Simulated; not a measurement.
# AlCF2H3, r2SCAN: a self-consistent calculation at fixed positions

Program: an electronic-structure code (development build), plane waves with its own PAW datasets. The system is an isolated atom, molecule or cluster in a periodic box.

## Input

Lengths are in Å, energies in eV and positions fractional. Keys for the starting density, mixing and convergence are left out.

```yaml
crystal:
  lattice:
    - [15.04347, 0.0, 0.0]
    - [0.0, 13.681374, 0.0]
    - [0.0, 0.0, 15.855822]
  atoms:
    - { symbol: Al, position: [0.484258923, 0.487430101, 0.535653388] }
    - { symbol: C, position: [0.556748566, 0.486631138, 0.424846345] }
    - { symbol: F, position: [0.525738816, 0.448335264, 0.627288177] }
    - { symbol: H, position: [0.392838363, 0.53685517, 0.531705349] }
    - { symbol: H, position: [0.607161637, 0.431948748, 0.428670098] }
    - { symbol: F, position: [0.598094471, 0.568051252, 0.417912085] }
    - { symbol: H, position: [0.509360108, 0.475964008, 0.372711823] }
kpoints:
  mp_grid: { grid: [1, 1, 1], shift: [0.0, 0.0, 0.0] }
magnetization:
  spin_polarized: false
scf:
  occupations: { method: fixed }
  lower_state_search: "off"
hamiltonian:
  pseudopotentials: { kind: paw }
  xc: r2scan
basis:
  ecutwfc: 500
```

## Result

- Free energy: -2458.7607 eV per cell, -351.2515 eV per atom (its zero depends on the PAW datasets)
- Valence electrons: 24
- k-points at the start of the run: 1
- Spin: not polarised

Electrons near each atom are the smooth valence density's integral over a sphere (radii in Å: Al 1.40, C 1.06, F 0.96, H 0.66). The spheres may overlap, only waves up to 11 Å⁻¹ are summed, and the values aren't ionic charges.

| Atom | Electrons |
|---|---|
| Al 1 | 3.09 |
| C 2 | 5.09 |
| F 3 | 6.77 |
| H 4 | 0.71 |
| H 5 | 0.92 |
| F 6 | 6.97 |
| H 7 | 0.88 |

Long-wave Fourier components of the smooth valence density, as its integral over the cell times exp(-iG·r), in electrons:

| h k l | d, Å | Re | Im |
|---|---|---|---|
| 0 0 1 | 15.856 | -19.6 | -0.47 |
| 1 0 0 | 15.043 | -21.4 | 6.33 |
| 0 1 0 | 13.681 | -22.3 | -0.15 |
| 1 0 1 | 10.913 | 19.6 | -5.43 |
| 1 0 -1 | 10.913 | 15.1 | -4.94 |
| 0 1 1 | 10.358 | 20.8 | 0.07 |
| 0 1 -1 | 10.358 | 15.5 | -0.68 |
| 1 1 0 | 10.122 | 19.2 | -5.17 |
| 1 -1 0 | 10.122 | 20.7 | -6.37 |
| 1 1 1 | 8.531 | -19.9 | 5.84 |
| 1 1 -1 | 8.531 | -11.0 | 3.38 |
| 1 -1 1 | 8.531 | -16.5 | 4.12 |
| 1 -1 -1 | 8.531 | -17.2 | 5.50 |
| 0 0 2 | 7.928 | 8.76 | 2.30 |

This state isn't known to be the ground state.
